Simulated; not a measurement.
# CNSH4, PBE: a self-consistent calculation at fixed positions

Program: an electronic-structure code (development build), plane waves with its own PAW datasets. The system is an isolated atom, molecule or cluster in a periodic box.

## Input

Lengths are in Å, energies in eV and positions fractional. Keys for the starting density, mixing and convergence are left out.

```yaml
crystal:
  lattice:
    - [11.286814, 0.0, 0.0]
    - [0.0, 10.690497, 0.0]
    - [0.0, 0.0, 10.781927]
  atoms:
    - { symbol: C, position: [0.456805019, 0.490837314, 0.524194647] }
    - { symbol: "N", position: [0.401420061, 0.521968122, 0.403881646], spin: 1.0 }
    - { symbol: S, position: [0.580461079, 0.59453603, 0.551473231] }
    - { symbol: H, position: [0.393411625, 0.500385156, 0.596118354] }
    - { symbol: H, position: [0.487678914, 0.39359367, 0.522015588] }
    - { symbol: H, position: [0.366234787, 0.60640633, 0.41360757] }
    - { symbol: H, position: [0.633765213, 0.58121391, 0.439383245] }
kpoints:
  mp_grid: { grid: [1, 1, 1], shift: [0.0, 0.0, 0.0] }
magnetization:
  spin_polarized: true
scf:
  occupations: { method: fermi_dirac, width: 0.0212 }
hamiltonian:
  pseudopotentials: { kind: paw }
  xc: pbe
basis:
  ecutwfc: 420
```

## Result

- Free energy: -1598.9979 eV per cell, -228.4283 eV per atom (its zero depends on the PAW datasets)
- Energy extrapolated to zero smearing: -1598.9979 eV per cell
- Valence electrons: 19
- k-points at the start of the run: 1
- Spin: collinear
- Total spin moment of the cell: about 1.0 μB

Electrons near each atom are the smooth valence density's integral over a sphere (radii in Å: C 1.06, N 1.02, S 1.32, H 0.66). The spheres may overlap, only waves up to 11 Å⁻¹ are summed, and the values aren't ionic charges. The spin moments are the program's own, from other spheres that don't overlap.

| Atom | Electrons | Spin moment, μB |
|---|---|---|
| C 1 | 4.61 | -0.01 |
| N 2 | 5.03 | 0.20 |
| S 3 | 5.63 | 0.02 |
| H 4 | 0.91 | 0.01 |
| H 5 | 0.88 | 0.00 |
| H 6 | 1.02 | 0.00 |
| H 7 | 0.75 | 0.00 |

Long-wave Fourier components of the smooth valence density, as its integral over the cell times exp(-iG·r), in electrons:

| h k l | d, Å | Re | Im |
|---|---|---|---|
| 1 0 0 | 11.287 | -15.6 | -1.77 |
| 0 0 1 | 10.782 | -16.5 | -0.64 |
| 0 1 0 | 10.691 | -16.6 | 4.01 |
| 1 0 1 | 7.796 | 11.5 | 1.51 |
| 1 0 -1 | 7.796 | 15.8 | 0.99 |
| 1 1 0 | 7.762 | 12.5 | -0.90 |
| 1 -1 0 | 7.762 | 14.8 | 5.19 |
| 0 1 1 | 7.591 | 14.2 | -2.58 |
| 0 1 -1 | 7.591 | 14.4 | -4.27 |
| 1 1 1 | 6.299 | -8.82 | -0.19 |
| 1 1 -1 | 6.299 | -12.8 | 2.17 |
| 1 -1 1 | 6.299 | -11.2 | -3.94 |
| 1 -1 -1 | 6.299 | -14.7 | -4.45 |
| 2 0 0 | 5.643 | 7.84 | 2.94 |

This state isn't known to be the ground state.
